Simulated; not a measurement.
# Gd3Sn3, a composed functional: a self-consistent calculation at fixed positions

Program: an electronic-structure code (development build), plane waves with its own PAW datasets. The cell is a known structure type with other elements put in, at an estimated volume. It was generated, and needn't be a real material.

## Input

Lengths are in Å, energies in eV and positions fractional. Keys for the starting density, mixing and convergence are left out.

```yaml
crystal:
  lattice:
    - [5.939865, 0.0, 0.0]
    - [0.0, 3.653534, 0.0]
    - [-2.226519, 0.0, 8.609312]
  atoms:
    - { symbol: Gd, position: [0.263, 0.5, 0.336] }
    - { symbol: Gd, position: [0.737, 0.5, 0.664] }
    - { symbol: Sn, position: [0.234, 0.0, 0.66] }
    - { symbol: Sn, position: [0.766, 0.0, 0.34] }
    - { symbol: Gd, position: [0.5, 0.5, 0.0] }
    - { symbol: Sn, position: [0.0, 0.0, 0.0] }
kpoints:
  mp_grid: { grid: [3, 5, 2], shift: [0.5, 0.0, 0.0] }
magnetization:
  spin_polarized: false
scf:
  occupations: { method: fermi_dirac, width: 0.0777 }
  lower_state_search: "off"
hamiltonian:
  pseudopotentials: { kind: paw }
  xc: { exchange: { slater: 0.61, rpbe: 0.39 }, correlation: vwn5 }
basis:
  ecutwfc: 420
```

## Result

- Free energy: -45590.9128 eV per cell, -7598.4855 eV per atom (its zero depends on the PAW datasets)
- Energy extrapolated to zero smearing: -45589.9582 eV per cell
- Valence electrons: 96
- k-points at the start of the run: 12
- Spin: not polarised

Electrons near each atom are the smooth valence density's integral over a sphere (radii in Å: Gd 1.40, Sn 1.40). The spheres may overlap, only waves up to 11 Å⁻¹ are summed, and the values aren't ionic charges.

| Atom | Electrons |
|---|---|
| Gd 1 | 15.83 |
| Gd 2 | 15.83 |
| Sn 3 | 12.22 |
| Sn 4 | 12.22 |
| Gd 5 | 15.82 |
| Sn 6 | 12.21 |

Long-wave Fourier components of the smooth valence density, as its integral over the cell times exp(-iG·r), in electrons:

| h k l | d, Å | Re | Im |
|---|---|---|---|
| 0 0 1 | 8.609 | -1.42 | 0.00 |
| 1 0 0 | 5.751 | -3.34 | 0.00 |
| 1 0 -1 | 5.454 | 2.60 | 0.00 |
| 1 0 1 | 4.309 | -8.12 | 0.00 |
| 0 0 2 | 4.305 | 2.35 | 0.00 |
| 1 0 -2 | 3.954 | -7.06 | 0.00 |
| 0 1 0 | 3.654 | -7.87 | 0.00 |
| 0 1 1 | 3.363 | -0.30 | 0.00 |
| 0 1 -1 | 3.363 | -0.30 | 0.00 |
| 1 0 2 | 3.094 | 1.53 | 0.00 |
| 1 1 0 | 3.084 | 22.5 | 0.00 |
| 1 -1 0 | 3.084 | 22.5 | 0.00 |
| 1 1 -1 | 3.035 | -14.9 | 0.00 |
| 1 -1 -1 | 3.035 | -14.9 | 0.00 |

This state isn't known to be the ground state.
